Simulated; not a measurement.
# GaMnNi2, a composed functional: a self-consistent calculation at fixed positions

Program: an electronic-structure code (development build), plane waves with its own PAW datasets. The cell is a known structure type with other elements put in, at an estimated volume. It was generated, and needn't be a real material.

## Input

Lengths are in Å, energies in eV and positions fractional. Keys for the starting density, mixing and convergence are left out.

```yaml
crystal:
  lattice:
    - [0.0, 2.918205, 2.918205]
    - [2.918205, 0.0, 2.918205]
    - [2.918205, 2.918205, 0.0]
  atoms:
    - { symbol: Ga, position: [0.5, 0.5, 0.5] }
    - { symbol: Mn, position: [0.0, 0.0, 0.0] }
    - { symbol: Ni, position: [0.25, 0.25, 0.25] }
    - { symbol: Ni, position: [0.75, 0.75, 0.75] }
kpoints:
  mp_grid: { grid: [5, 5, 5], shift: [0.0, 0.0, 0.0] }
magnetization:
  spin_polarized: false
scf:
  occupations: { method: gaussian, width: 0.0145 }
  lower_state_search: "off"
hamiltonian:
  pseudopotentials: { kind: paw }
  xc: { exchange: rpbe, correlation: lda }
basis:
  ecutwfc: 420
```

## Result

- Free energy: -19502.7401 eV per cell, -4875.6850 eV per atom (its zero depends on the PAW datasets)
- Energy extrapolated to zero smearing: -19502.7384 eV per cell
- Valence electrons: 64
- k-points at the start of the run: 10
- Spin: not polarised

Electrons near each atom are the smooth valence density's integral over a sphere (radii in Å: Ga 1.40, Mn 1.40, Ni 1.38). The spheres may overlap, only waves up to 11 Å⁻¹ are summed, and the values aren't ionic charges.

| Atom | Electrons |
|---|---|
| Ga 1 | 12.50 |
| Mn 2 | 14.78 |
| Ni 3 | 17.96 |
| Ni 4 | 17.96 |

Long-wave Fourier components of the smooth valence density, as its integral over the cell times exp(-iG·r), in electrons:

| h k l | d, Å | Re | Im |
|---|---|---|---|
| 0 1 0 | 3.370 | 1.50 | 0.00 |
| 1 0 0 | 3.370 | 1.50 | 0.00 |
| 1 1 1 | 3.370 | 1.50 | 0.00 |
| 0 0 1 | 3.370 | 1.50 | 0.00 |
| 0 1 1 | 2.918 | -7.73 | 0.00 |
| 1 0 1 | 2.918 | -7.73 | 0.00 |
| 1 1 0 | 2.918 | -7.73 | 0.00 |
| 1 1 2 | 2.063 | 36.4 | 0.00 |
| 1 -1 0 | 2.063 | 36.4 | 0.00 |
| 0 1 -1 | 2.063 | 36.4 | 0.00 |
| 1 0 -1 | 2.063 | 36.4 | 0.00 |
| 1 2 1 | 2.063 | 36.4 | 0.00 |
| 2 1 1 | 2.063 | 36.4 | 0.00 |
| 0 2 1 | 1.760 | 0.26 | 0.00 |

This state isn't known to be the ground state.
